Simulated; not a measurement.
# F6MoRb2K, r2SCAN: a self-consistent calculation at fixed positions

Program: an electronic-structure code (development build), plane waves with its own PAW datasets. The cell is a known structure type with other elements put in, at an estimated volume. It was generated, and needn't be a real material.

## Input

Lengths are in Å, energies in eV and positions fractional. Keys for the starting density, mixing and convergence are left out.

```yaml
crystal:
  lattice:
    - [0.0, 4.432211, 4.432211]
    - [4.432211, 0.0, 4.432211]
    - [4.432211, 4.432211, 0.0]
  atoms:
    - { symbol: F, position: [0.7807, 0.2193, 0.2193] }
    - { symbol: F, position: [0.2193, 0.7807, 0.2193] }
    - { symbol: F, position: [0.2193, 0.7807, 0.7807] }
    - { symbol: F, position: [0.7807, 0.2193, 0.7807] }
    - { symbol: F, position: [0.2193, 0.2193, 0.7807] }
    - { symbol: F, position: [0.7807, 0.7807, 0.2193] }
    - { symbol: Mo, position: [0.0, 0.0, 0.0] }
    - { symbol: Rb, position: [0.25, 0.25, 0.25] }
    - { symbol: Rb, position: [0.75, 0.75, 0.75] }
    - { symbol: K, position: [0.5, 0.5, 0.5] }
kpoints:
  mp_grid: { grid: [4, 4, 4], shift: [0.0, 0.0, 0.0] }
magnetization:
  spin_polarized: false
scf:
  occupations: { method: fermi_dirac }
  lower_state_search: "off"
hamiltonian:
  pseudopotentials: { kind: paw }
  xc: r2scan
basis:
  ecutwfc: 500
```

## Result

- Free energy: -17933.7145 eV per cell, -1793.3715 eV per atom (its zero depends on the PAW datasets)
- Energy extrapolated to zero smearing: -17933.5151 eV per cell
- Valence electrons: 83
- k-points at the start of the run: 8
- Spin: not polarised

Electrons near each atom are the smooth valence density's integral over a sphere (radii in Å: F 0.96, Mo 1.40, Rb 1.40, K 1.40). The spheres may overlap, only waves up to 11 Å⁻¹ are summed, and the values aren't ionic charges.

| Atom | Electrons |
|---|---|
| F 1 | 6.79 |
| F 2 | 6.79 |
| F 3 | 6.79 |
| F 4 | 6.79 |
| F 5 | 6.79 |
| F 6 | 6.79 |
| Mo 7 | 13.58 |
| Rb 8 | 7.44 |
| Rb 9 | 7.44 |
| K 10 | 7.95 |

Long-wave Fourier components of the smooth valence density, as its integral over the cell times exp(-iG·r), in electrons:

| h k l | d, Å | Re | Im |
|---|---|---|---|
| 0 0 1 | 5.118 | 11.4 | 0.00 |
| 0 1 0 | 5.118 | 11.4 | 0.00 |
| 1 0 0 | 5.118 | 11.4 | 0.00 |
| 1 1 1 | 5.118 | 11.4 | 0.00 |
| 0 1 1 | 4.432 | 18.6 | 0.00 |
| 1 0 1 | 4.432 | 18.6 | 0.00 |
| 1 1 0 | 4.432 | 18.6 | 0.00 |
| 0 1 -1 | 3.134 | 12.4 | 0.00 |
| 1 0 -1 | 3.134 | 12.4 | 0.00 |
| 1 1 2 | 3.134 | 12.4 | 0.00 |
| 1 -1 0 | 3.134 | 12.4 | 0.00 |
| 1 2 1 | 3.134 | 12.4 | 0.00 |
| 2 1 1 | 3.134 | 12.4 | 0.00 |
| 0 1 2 | 2.673 | 0.59 | 0.00 |

This state isn't known to be the ground state.
